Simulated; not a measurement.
# Ba2I2F2, a composed functional: a self-consistent calculation at fixed positions

Program: an electronic-structure code (development build), plane waves with its own PAW datasets. The cell is strained, with displaced atoms. It was generated, and needn't be a real material.

## Input

Lengths are in Å, energies in eV and positions fractional. Keys for the starting density, mixing and convergence are left out.

```yaml
crystal:
  lattice:
    - [4.742552, 0.030744, 0.072576]
    - [0.030744, 4.703641, 0.026612]
    - [0.124163, 0.045527, 7.960283]
  atoms:
    - { symbol: Ba, position: [0.230505, 0.245176, 0.169211] }
    - { symbol: Ba, position: [0.752746, 0.778407, 0.841052] }
    - { symbol: I, position: [0.233893, 0.254607, 0.638296] }
    - { symbol: I, position: [0.762883, 0.761706, 0.345875] }
    - { symbol: F, position: [0.766042, 0.241926, 0.0022] }
    - { symbol: F, position: [0.219675, 0.741774, 0.004437] }
kpoints:
  mp_grid: { grid: [4, 4, 3], shift: [0.0, 0.0, 0.5] }
magnetization:
  spin_polarized: false
scf:
  occupations: { method: fermi_dirac, width: 0.114 }
  lower_state_search: "off"
hamiltonian:
  pseudopotentials: { kind: paw }
  xc: { exchange: r2scan, correlation: pbesol }
basis:
  ecutwfc: 500
```

## Result

- Free energy: -28660.8925 eV per cell, -4776.8154 eV per atom (its zero depends on the PAW datasets)
- Energy extrapolated to zero smearing: -28660.8925 eV per cell
- Valence electrons: 68
- k-points at the start of the run: 26
- Spin: not polarised

Electrons near each atom are the smooth valence density's integral over a sphere (radii in Å: Ba 1.40, I 1.40, F 0.96). The spheres may overlap, only waves up to 11 Å⁻¹ are summed, and the values aren't ionic charges.

| Atom | Electrons |
|---|---|
| Ba 1 | 7.32 |
| Ba 2 | 7.32 |
| I 3 | 15.16 |
| I 4 | 15.17 |
| F 5 | 6.75 |
| F 6 | 6.75 |

Long-wave Fourier components of the smooth valence density, as the integral over the cell of the density times exp(-iG·r), in electrons:

| h k l | d, Å | Re | Im |
|---|---|---|---|
| 0 0 1 | 7.957 | 3.07 | -1.51 |
| 1 0 0 | 4.741 | 5.24 | 0.15 |
| 0 1 0 | 4.703 | 1.86 | -0.12 |
| 1 0 1 | 4.129 | 11.8 | 0.99 |
| 0 1 1 | 4.069 | 11.5 | 0.86 |
| 0 1 -1 | 4.029 | -10.9 | 1.66 |
| 1 0 -1 | 4.019 | -10.1 | 1.75 |
| 0 0 2 | 3.978 | 1.04 | -0.88 |
| 1 1 0 | 3.360 | -18.6 | 2.20 |
| 1 -1 0 | 3.318 | 18.3 | 2.44 |
| 1 1 1 | 3.129 | 21.0 | 1.25 |
| 1 0 2 | 3.095 | -25.5 | -2.15 |
| 1 -1 1 | 3.077 | -21.3 | -0.89 |
| 1 1 -1 | 3.063 | 19.0 | 0.31 |

This state isn't known to be the ground state.
